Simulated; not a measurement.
# SrGa4, PBE: a self-consistent calculation at fixed positions

Program: an electronic-structure code (development build), plane waves with its own PAW datasets. The cell matches entry 1522272 of the Crystallography Open Database, at 0.998 times its volume per atom.

## Input

Lengths are in Å, energies in eV and positions fractional. Keys for the starting density, mixing and convergence are left out.

```yaml
crystal:
  lattice:
    - [0.0, 4.437577, 0.0]
    - [4.437577, 0.0, 0.0]
    - [2.218789, 2.218789, -5.372067]
  atoms:
    - { symbol: Sr, position: [0.0, 0.0, 0.0] }
    - { symbol: Ga, position: [0.38, 0.38, 0.24] }
    - { symbol: Ga, position: [0.62, 0.62, 0.76] }
    - { symbol: Ga, position: [0.75, 0.25, 0.5] }
    - { symbol: Ga, position: [0.25, 0.75, 0.5] }
kpoints:
  mp_grid: { grid: [5, 5, 4], shift: [0.0, 0.0, 0.5] }
magnetization:
  spin_polarized: false
scf:
  occupations: { method: fermi_dirac }
  lower_state_search: "off"
hamiltonian:
  pseudopotentials: { kind: paw }
  xc: pbe
basis:
  ecutwfc: 420
```

## Result

- Free energy: -18678.4182 eV per cell, -3735.6836 eV per atom (its zero depends on the PAW datasets)
- Energy extrapolated to zero smearing: -18678.3964 eV per cell
- Valence electrons: 62
- k-points at the start of the run: 30
- Spin: not polarised

Electrons near each atom are the smooth valence density's integral over a sphere (radii in Å: Sr 1.40, Ga 1.40). The spheres may overlap, only waves up to 11 Å⁻¹ are summed, and the values aren't ionic charges.

| Atom | Electrons |
|---|---|
| Sr 1 | 8.02 |
| Ga 2 | 12.13 |
| Ga 3 | 12.13 |
| Ga 4 | 12.07 |
| Ga 5 | 12.07 |

Long-wave Fourier components of the smooth valence density, as its integral over the cell times exp(-iG·r), in electrons:

| h k l | d, Å | Re | Im |
|---|---|---|---|
| 0 0 1 | 5.372 | -13.9 | 0.00 |
| 0 1 0 | 4.101 | -9.11 | 0.00 |
| 0 1 1 | 4.101 | -9.11 | 0.00 |
| 1 0 0 | 4.101 | -9.11 | 0.00 |
| 1 0 1 | 4.101 | -9.11 | 0.00 |
| 1 -1 0 | 3.138 | 4.77 | 0.00 |
| 1 1 1 | 3.138 | 4.77 | 0.00 |
| 0 1 2 | 2.787 | 15.3 | 0.00 |
| 1 0 2 | 2.787 | 15.3 | 0.00 |
| 0 1 -1 | 2.787 | 15.3 | 0.00 |
| 1 0 -1 | 2.787 | 15.3 | 0.00 |
| 1 1 0 | 2.709 | 22.2 | 0.00 |
| 1 1 2 | 2.709 | 22.2 | 0.00 |
| 1 -1 1 | 2.709 | 22.2 | 0.00 |

This state isn't known to be the ground state.
